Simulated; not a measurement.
# As12Zn12Pr4, PBE: a self-consistent calculation at fixed positions

Program: an electronic-structure code (development build), plane waves with its own PAW datasets. The cell is a crystal's, with a point defect. It was generated, and needn't be a real material.

## Input

Lengths are in Å, energies in eV and positions fractional. Keys for the starting density, mixing and convergence are left out.

```yaml
crystal:
  lattice:
    - [6.148044, 3.57368, -0.030541]
    - [-2.029175, 3.538739, 0.013894]
    - [-0.109723, 0.015885, 20.248838]
  atoms:
    - { symbol: As, position: [0.16745, 0.49253, 0.588715] }
    - { symbol: As, position: [0.662522, 0.017998, 0.584759] }
    - { symbol: As, position: [0.335765, 0.004371, 0.087732] }
    - { symbol: As, position: [0.825736, 0.493024, 0.086147] }
    - { symbol: As, position: [0.160487, 0.496719, 0.915041] }
    - { symbol: As, position: [0.671051, 0.000525, 0.910848] }
    - { symbol: As, position: [0.333573, 0.99554, 0.411939] }
    - { symbol: As, position: [0.827744, 0.498059, 0.414495] }
    - { symbol: Zn, position: [0.164219, 0.493456, 0.131252] }
    - { symbol: Zn, position: [0.666974, 0.996982, 0.13051] }
    - { symbol: Zn, position: [0.332189, 0.001668, 0.628685] }
    - { symbol: Zn, position: [0.830244, 0.496935, 0.629861] }
    - { symbol: As, position: [0.162883, 0.501761, 0.368726] }
    - { symbol: Zn, position: [0.665585, 0.998107, 0.36946] }
    - { symbol: Zn, position: [0.332721, 0.001381, 0.867667] }
    - { symbol: Zn, position: [0.832836, 0.493888, 0.8702] }
    - { symbol: Zn, position: [0.168077, 0.514768, 0.748146] }
    - { symbol: Zn, position: [0.665717, 0.996107, 0.747547] }
    - { symbol: Zn, position: [0.334796, 0.990451, 0.252713] }
    - { symbol: Zn, position: [0.830713, 0.496349, 0.249505] }
    - { symbol: As, position: [0.170438, 0.499053, 0.249744] }
    - { symbol: As, position: [0.672099, 0.00929, 0.249019] }
    - { symbol: Zn, position: [0.333162, 0.003104, 0.749509] }
    - { symbol: As, position: [0.835836, 0.50061, 0.749329] }
    - { symbol: Pr, position: [0.991053, 0.001486, 0.000285] }
    - { symbol: Pr, position: [0.504813, 0.496361, 0.000813] }
    - { symbol: Pr, position: [0.999501, 0.001224, 0.498292] }
    - { symbol: Pr, position: [0.498678, 0.490549, 0.501512] }
kpoints:
  mp_grid: { grid: [3, 5, 1], shift: [0.0, 0.5, 0.5] }
magnetization:
  spin_polarized: false
scf:
  occupations: { method: gaussian, width: 0.0559 }
  lower_state_search: "off"
hamiltonian:
  pseudopotentials: { kind: paw }
  xc: pbe
basis:
  ecutwfc: 420
```

## Result

- Free energy: -125847.7386 eV per cell, -4494.5621 eV per atom (its zero depends on the PAW datasets)
- Energy extrapolated to zero smearing: -125847.6802 eV per cell
- Valence electrons: 376
- k-points at the start of the run: 8
- Spin: not polarised

Electrons near each atom are the smooth valence density's integral over a sphere (radii in Å: As 1.40, Zn 1.40, Pr 1.40). The spheres may overlap, only waves up to 11 Å⁻¹ are summed, and the values aren't ionic charges.

| Atom | Electrons |
|---|---|
| As 1 | 14.23 |
| As 2 | 14.26 |
| As 3 | 14.24 |
| As 4 | 14.29 |
| As 5 | 14.22 |
| As 6 | 14.25 |
| As 7 | 14.27 |
| As 8 | 14.27 |
| Zn 9 | 11.33 |
| Zn 10 | 11.37 |
| Zn 11 | 11.34 |
| Zn 12 | 11.31 |
| As 13 | 14.06 |
| Zn 14 | 11.32 |
| Zn 15 | 11.26 |
| Zn 16 | 11.35 |
| Zn 17 | 11.30 |
| Zn 18 | 11.32 |
| Zn 19 | 11.41 |
| Zn 20 | 11.43 |
| As 21 | 14.42 |
| As 22 | 14.40 |
| Zn 23 | 11.50 |
| As 24 | 14.33 |
| Pr 25 | 10.47 |
| Pr 26 | 10.47 |
| Pr 27 | 10.47 |
| Pr 28 | 10.50 |

Long-wave Fourier components of the smooth valence density, as its integral over the cell times exp(-iG·r), in electrons:

| h k l | d, Å | Re | Im |
|---|---|---|---|
| 0 0 1 | 20.248 | -2.70 | -5.34 |
| 0 0 2 | 10.124 | -6.89 | 1.91 |
| 1 0 0 | 7.111 | 2.02 | 2.07 |
| 0 0 3 | 6.749 | 2.62 | 1.21 |
| 1 0 -1 | 6.727 | 3.64 | 2.28 |
| 1 0 1 | 6.691 | -3.18 | 4.03 |
| 1 0 -2 | 5.843 | -3.15 | -2.67 |
| 1 0 2 | 5.795 | 0.48 | 2.72 |
| 0 0 4 | 5.062 | -15.5 | -0.31 |
| 1 0 -3 | 4.917 | 0.64 | -1.59 |
| 1 0 3 | 4.874 | 2.60 | -3.80 |
| 1 0 -4 | 4.141 | 2.09 | 1.30 |
| 1 0 4 | 4.107 | -0.72 | 7.59 |
| 0 1 0 | 4.079 | -4.32 | -3.81 |

This state isn't known to be the ground state.
